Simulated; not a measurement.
# B6Si, PBE: a self-consistent calculation at fixed positions

Program: an electronic-structure code (development build), plane waves with its own PAW datasets. The cell matches entry 1511645 of the Crystallography Open Database, at 1.005 times its volume per atom.

## Input

Lengths are in Å, energies in eV and positions fractional. Keys for the starting density, mixing and convergence are left out.

```yaml
crystal:
  lattice:
    - [4.137101, 0.0, 0.0]
    - [0.0, 4.137101, 0.0]
    - [0.0, 0.0, 4.137101]
  atoms:
    - { symbol: B, position: [0.21, 0.5, 0.5] }
    - { symbol: B, position: [0.5, 0.21, 0.5] }
    - { symbol: B, position: [0.79, 0.5, 0.5] }
    - { symbol: B, position: [0.5, 0.79, 0.5] }
    - { symbol: B, position: [0.5, 0.5, 0.21] }
    - { symbol: B, position: [0.5, 0.5, 0.79] }
    - { symbol: Si, position: [0.0, 0.0, 0.0] }
kpoints:
  mp_grid: { grid: [4, 4, 4], shift: [0.5, 0.5, 0.5] }
magnetization:
  spin_polarized: false
scf:
  occupations: { method: fermi_dirac }
  lower_state_search: "off"
hamiltonian:
  pseudopotentials: { kind: paw }
  xc: pbe
basis:
  ecutwfc: 420
```

## Result

- Free energy: -1567.8440 eV per cell, -223.9777 eV per atom (its zero depends on the PAW datasets)
- Energy extrapolated to zero smearing: -1567.8439 eV per cell
- Valence electrons: 22
- k-points at the start of the run: 4
- Spin: not polarised

Electrons near each atom are the smooth valence density's integral over a sphere (radii in Å: B 1.15, Si 1.40). The spheres may overlap, only waves up to 11 Å⁻¹ are summed, and the values aren't ionic charges.

| Atom | Electrons |
|---|---|
| B 1 | 3.65 |
| B 2 | 3.65 |
| B 3 | 3.65 |
| B 4 | 3.65 |
| B 5 | 3.65 |
| B 6 | 3.65 |
| Si 7 | 2.42 |

Long-wave Fourier components of the smooth valence density, as its integral over the cell times exp(-iG·r), in electrons:

| h k l | d, Å | Re | Im |
|---|---|---|---|
| 0 0 1 | 4.137 | -5.36 | 0.00 |
| 0 1 0 | 4.137 | -5.36 | 0.00 |
| 1 0 0 | 4.137 | -5.36 | 0.00 |
| 0 1 1 | 2.925 | 2.20 | 0.00 |
| 0 1 -1 | 2.925 | 2.20 | 0.00 |
| 1 0 1 | 2.925 | 2.20 | 0.00 |
| 1 0 -1 | 2.925 | 2.20 | 0.00 |
| 1 1 0 | 2.925 | 2.20 | 0.00 |
| 1 -1 0 | 2.925 | 2.20 | 0.00 |
| 1 1 1 | 2.389 | 1.73 | 0.00 |
| 1 1 -1 | 2.389 | 1.73 | 0.00 |
| 1 -1 1 | 2.389 | 1.73 | 0.00 |
| 1 -1 -1 | 2.389 | 1.73 | 0.00 |
| 0 0 2 | 2.069 | 1.52 | 0.00 |

This state isn't known to be the ground state.
